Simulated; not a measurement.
# F3KMn, a composed functional: a self-consistent calculation at fixed positions

Program: an electronic-structure code (development build), plane waves with its own PAW datasets. The cell is strained, with displaced atoms. It was generated, and needn't be a real material.

## Input

Lengths are in Å, energies in eV and positions fractional. Keys for the starting density, mixing and convergence are left out.

```yaml
crystal:
  lattice:
    - [4.23227, 0.088543, 0.086532]
    - [0.088543, 4.233331, -0.014309]
    - [0.086532, -0.014309, 4.324023]
  atoms:
    - { symbol: F, position: [0.419693, 0.989237, 0.011108] }
    - { symbol: F, position: [0.036878, 0.574787, 0.98706] }
    - { symbol: F, position: [0.999614, 0.971133, 0.432432] }
    - { symbol: K, position: [0.480955, 0.544697, 0.532811] }
    - { symbol: Mn, position: [0.939496, 0.991136, 0.019873], spin: 4.5 }
kpoints:
  mp_grid: { grid: [3, 3, 3], shift: [0, 0, 0] }
magnetization:
  spin_polarized: true
scf:
  occupations: { method: gaussian, width: 0.0344 }
hamiltonian:
  pseudopotentials: { kind: paw }
  xc:
    exchange: pbe
    correlation: pbe
    exx: { coeff: 0.18, omega: 0.203 }
basis:
  ecutwfc: 420
```

## Result

The hybrid ran on the mesh above. Its free energy and density were then corrected to a 4×4×4 mesh, by adding the change that a PBE run showed between the two meshes.

- Free energy: -7865.3229 eV per cell, -1573.0646 eV per atom (its zero depends on the PAW datasets)
- Valence electrons: 45
- k-points at the start of the run: 14
- Spin: collinear
- Total spin moment of the cell: about 5.0 μB

Electrons near each atom are the smooth valence density's integral over a sphere (radii in Å: F 0.96, K 1.40, Mn 1.40). The spheres may overlap, only waves up to 11 Å⁻¹ are summed, and the values aren't ionic charges. The spin moments are the program's own, from other spheres that don't overlap.

| Atom | Electrons | Spin moment, μB |
|---|---|---|
| F 1 | 6.75 | 0.06 |
| F 2 | 6.80 | 0.08 |
| F 3 | 6.79 | 0.08 |
| K 4 | 7.82 | 0.00 |
| Mn 5 | 14.87 | 3.78 |

Long-wave Fourier components of the smooth valence density, as its integral over the cell times exp(-iG·r), in electrons:

| h k l | d, Å | Re | Im |
|---|---|---|---|
| 0 0 1 | 4.321 | 12.6 | -2.73 |
| 0 1 0 | 4.231 | 12.7 | 6.91 |
| 1 0 0 | 4.227 | 11.7 | -0.84 |
| 1 0 1 | 3.085 | 10.6 | -3.36 |
| 1 1 0 | 3.055 | 11.0 | 5.21 |
| 0 1 -1 | 3.035 | 10.7 | 6.53 |
| 0 1 1 | 3.011 | 10.6 | -4.17 |
| 1 0 -1 | 2.962 | 9.28 | 4.13 |
| 1 -1 0 | 2.929 | 9.33 | 0.60 |
| 1 1 1 | 2.523 | -7.61 | 2.02 |
| 1 1 -1 | 2.467 | -8.50 | 6.39 |
| 1 -1 1 | 2.463 | -8.99 | -3.44 |
| 1 -1 -1 | 2.388 | -8.00 | 1.31 |
| 0 0 2 | 2.161 | 22.6 | 0.02 |

This state isn't known to be the ground state.
